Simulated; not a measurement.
# Li2Fe4Pt8, a composed functional: a self-consistent calculation at fixed positions

Program: an electronic-structure code (development build), plane waves with its own PAW datasets. The cell is a known structure type with other elements put in, at an estimated volume. It was generated, and needn't be a real material.

## Input

Lengths are in Å, energies in eV and positions fractional. Keys for the starting density, mixing and convergence are left out.

```yaml
crystal:
  lattice:
    - [0.0, 4.6125327, 4.6125327]
    - [4.6125327, 0.0, 4.6125327]
    - [4.6125327, 4.6125327, 0.0]
  atoms:
    - { symbol: Li, position: [0.0, 0.0, 0.0] }
    - { symbol: Li, position: [0.25, 0.25, 0.25] }
    - { symbol: Fe, position: [0.625, 0.625, 0.625] }
    - { symbol: Fe, position: [0.125, 0.625, 0.625] }
    - { symbol: Fe, position: [0.625, 0.625, 0.125] }
    - { symbol: Fe, position: [0.625, 0.125, 0.625] }
    - { symbol: Pt, position: [0.39, 0.39, 0.39] }
    - { symbol: Pt, position: [0.42, 0.86, 0.86] }
    - { symbol: Pt, position: [0.39, 0.39, 0.83] }
    - { symbol: Pt, position: [0.86, 0.42, 0.86] }
    - { symbol: Pt, position: [0.83, 0.39, 0.39] }
    - { symbol: Pt, position: [0.86, 0.86, 0.86] }
    - { symbol: Pt, position: [0.39, 0.83, 0.39] }
    - { symbol: Pt, position: [0.86, 0.86, 0.42] }
kpoints:
  mp_grid: { grid: [4, 4, 4], shift: [0.0, 0.0, 0.0] }
magnetization:
  spin_polarized: false
scf:
  occupations: { method: gaussian, width: 0.0921 }
  lower_state_search: "off"
hamiltonian:
  pseudopotentials: { kind: paw }
  xc: { exchange: { b88: 0.36, rpw86: 0.64 }, correlation: pbesol }
basis:
  ecutwfc: 420
```

## Result

- Free energy: -119231.6306 eV per cell, -8516.5450 eV per atom (its zero depends on the PAW datasets)
- Energy extrapolated to zero smearing: -119231.5891 eV per cell
- Valence electrons: 214
- k-points at the start of the run: 8
- Spin: not polarised

Electrons near each atom are the smooth valence density's integral over a sphere (radii in Å: Li 1.40, Fe 1.40, Pt 1.40). The spheres may overlap, only waves up to 11 Å⁻¹ are summed, and the values aren't ionic charges.

| Atom | Electrons |
|---|---|
| Li 1 | 4.17 |
| Li 2 | 4.17 |
| Fe 3 | 18.13 |
| Fe 4 | 18.13 |
| Fe 5 | 18.13 |
| Fe 6 | 18.13 |
| Pt 7 | 17.52 |
| Pt 8 | 17.52 |
| Pt 9 | 17.52 |
| Pt 10 | 17.52 |
| Pt 11 | 17.52 |
| Pt 12 | 17.52 |
| Pt 13 | 17.52 |
| Pt 14 | 17.52 |

Long-wave Fourier components of the smooth valence density, as its integral over the cell times exp(-iG·r), in electrons:

| h k l | d, Å | Re | Im |
|---|---|---|---|
| 0 0 1 | 5.326 | -29.6 | 29.6 |
| 0 1 0 | 5.326 | -29.6 | 29.6 |
| 1 0 0 | 5.326 | -29.6 | 29.6 |
| 1 1 1 | 5.326 | -29.6 | -29.6 |
| 1 1 2 | 3.262 | 7.38 | 0.00 |
| 1 2 1 | 3.262 | 7.38 | 0.00 |
| 1 -1 0 | 3.262 | 7.38 | 0.00 |
| 2 1 1 | 3.262 | 7.38 | 0.00 |
| 0 1 -1 | 3.262 | 7.38 | 0.00 |
| 1 0 -1 | 3.262 | 7.38 | 0.00 |
| 1 2 0 | 2.781 | 14.5 | 14.5 |
| 1 -1 1 | 2.781 | 14.5 | -14.5 |
| 1 -1 -1 | 2.781 | 14.5 | 14.5 |
| 2 1 0 | 2.781 | 14.5 | 14.5 |

This state isn't known to be the ground state.
